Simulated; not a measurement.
# F2Br, r2SCAN: a self-consistent calculation at fixed positions

Program: an electronic-structure code (development build), plane waves with its own PAW datasets. The system is an isolated atom, molecule or cluster in a periodic box.

## Input

Lengths are in Å, energies in eV and positions fractional. Keys for the starting density, mixing and convergence are left out.

```yaml
crystal:
  lattice:
    - [8.960971, 0.0, 0.0]
    - [0.0, 10.784639, 0.0]
    - [0.0, 0.0, 9.202867]
  atoms:
    - { symbol: F, position: [0.466823419, 0.377752589, 0.533266324] }
    - { symbol: Br, position: [0.545370092, 0.519185369, 0.442680029] }
    - { symbol: F, position: [0.454629908, 0.622247411, 0.557319971] }
kpoints:
  mp_grid: { grid: [1, 1, 1], shift: [0.0, 0.0, 0.0] }
magnetization:
  spin_polarized: false
scf:
  occupations: { method: fermi_dirac }
  lower_state_search: "off"
hamiltonian:
  pseudopotentials: { kind: paw }
  xc: r2scan
total_charge: 1
basis:
  ecutwfc: 500
```

## Result

- Free energy: -4399.4595 eV per cell, -1466.4865 eV per atom (its zero depends on the PAW datasets)
- Energy extrapolated to zero smearing: -4399.4594 eV per cell
- Valence electrons: 20
- k-points at the start of the run: 1
- Spin: not polarised

Electrons near each atom are the smooth valence density's integral over a sphere (radii in Å: F 0.96, Br 1.40). The spheres may overlap, only waves up to 11 Å⁻¹ are summed, and the values aren't ionic charges.

| Atom | Electrons |
|---|---|
| F 1 | 6.51 |
| Br 2 | 6.24 |
| F 3 | 6.61 |

Long-wave Fourier components of the smooth valence density, as its integral over the cell times exp(-iG·r), in electrons:

| h k l | d, Å | Re | Im |
|---|---|---|---|
| 0 1 0 | 10.785 | -15.5 | 0.65 |
| 0 0 1 | 9.203 | -18.2 | 1.89 |
| 1 0 0 | 8.961 | -18.4 | -1.80 |
| 0 1 1 | 7.000 | 13.5 | -1.27 |
| 0 1 -1 | 7.000 | 14.4 | 0.54 |
| 1 1 0 | 6.892 | 14.3 | 0.45 |
| 1 -1 0 | 6.892 | 14.0 | 1.41 |
| 1 0 1 | 6.420 | 18.0 | -0.13 |
| 1 0 -1 | 6.420 | 15.4 | 3.61 |
| 1 1 1 | 5.517 | -13.5 | 0.54 |
| 1 1 -1 | 5.517 | -12.3 | -1.94 |
| 1 -1 1 | 5.517 | -14.1 | -0.51 |
| 1 -1 -1 | 5.517 | -11.2 | -1.80 |
| 0 2 0 | 5.392 | 5.06 | -1.08 |

This state isn't known to be the ground state.
